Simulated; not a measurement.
# Zr2Se4, PBE: a self-consistent calculation at fixed positions

Program: an electronic-structure code (development build), plane waves with its own PAW datasets. The cell is strained, with displaced atoms. It was generated, and needn't be a real material.

## Input

Lengths are in Å, energies in eV and positions fractional. Keys for the starting density, mixing and convergence are left out.

```yaml
crystal:
  lattice:
    - [5.653518, 3.250246, -0.04612]
    - [-1.92157, 3.314443, -0.020176]
    - [-0.021149, -0.050193, 6.295782]
  atoms:
    - { symbol: Zr, position: [0.987904, 0.99098, 0.015388] }
    - { symbol: Zr, position: [0.530633, 0.47863, 0.974319] }
    - { symbol: Se, position: [0.153281, 0.477887, 0.239867] }
    - { symbol: Se, position: [0.661106, 0.980922, 0.245693] }
    - { symbol: Se, position: [0.329644, 0.04038, 0.763099] }
    - { symbol: Se, position: [0.850276, 0.481976, 0.752672] }
kpoints:
  mp_grid: { grid: [3, 5, 3], shift: [0.5, 0.0, 0.5] }
magnetization:
  spin_polarized: false
scf:
  occupations: { method: fermi_dirac }
  lower_state_search: "off"
hamiltonian:
  pseudopotentials: { kind: paw }
  xc: pbe
basis:
  ecutwfc: 420
```

## Result

- Free energy: -30251.5758 eV per cell, -5041.9293 eV per atom (its zero depends on the PAW datasets)
- Energy extrapolated to zero smearing: -30251.5733 eV per cell
- Valence electrons: 88
- k-points at the start of the run: 23
- Spin: not polarised

Electrons near each atom are the smooth valence density's integral over a sphere (radii in Å: Zr 1.40, Se 1.40). The spheres may overlap, only waves up to 11 Å⁻¹ are summed, and the values aren't ionic charges.

| Atom | Electrons |
|---|---|
| Zr 1 | 10.07 |
| Zr 2 | 10.04 |
| Se 3 | 15.11 |
| Se 4 | 15.12 |
| Se 5 | 15.13 |
| Se 6 | 15.18 |

Long-wave Fourier components of the smooth valence density, as its integral over the cell times exp(-iG·r), in electrons:

| h k l | d, Å | Re | Im |
|---|---|---|---|
| 1 0 0 | 6.521 | 2.35 | 2.01 |
| 0 0 1 | 6.295 | 22.2 | 0.59 |
| 1 0 -1 | 4.561 | -0.95 | 2.33 |
| 1 0 1 | 4.498 | 1.18 | -0.16 |
| 0 1 0 | 3.831 | -0.23 | -5.39 |
| 1 -1 0 | 3.308 | -8.20 | -0.95 |
| 1 1 0 | 3.298 | -15.9 | -0.51 |
| 0 1 -1 | 3.288 | -3.77 | 1.18 |
| 2 0 0 | 3.260 | -6.52 | -1.93 |
| 0 1 1 | 3.257 | 4.55 | -2.90 |
| 0 0 2 | 3.147 | -32.7 | 0.96 |
| 1 1 -1 | 2.941 | -23.8 | -1.41 |
| 1 -1 1 | 2.931 | 48.1 | -1.98 |
| 1 -1 -1 | 2.926 | -27.7 | -1.66 |

This state isn't known to be the ground state.
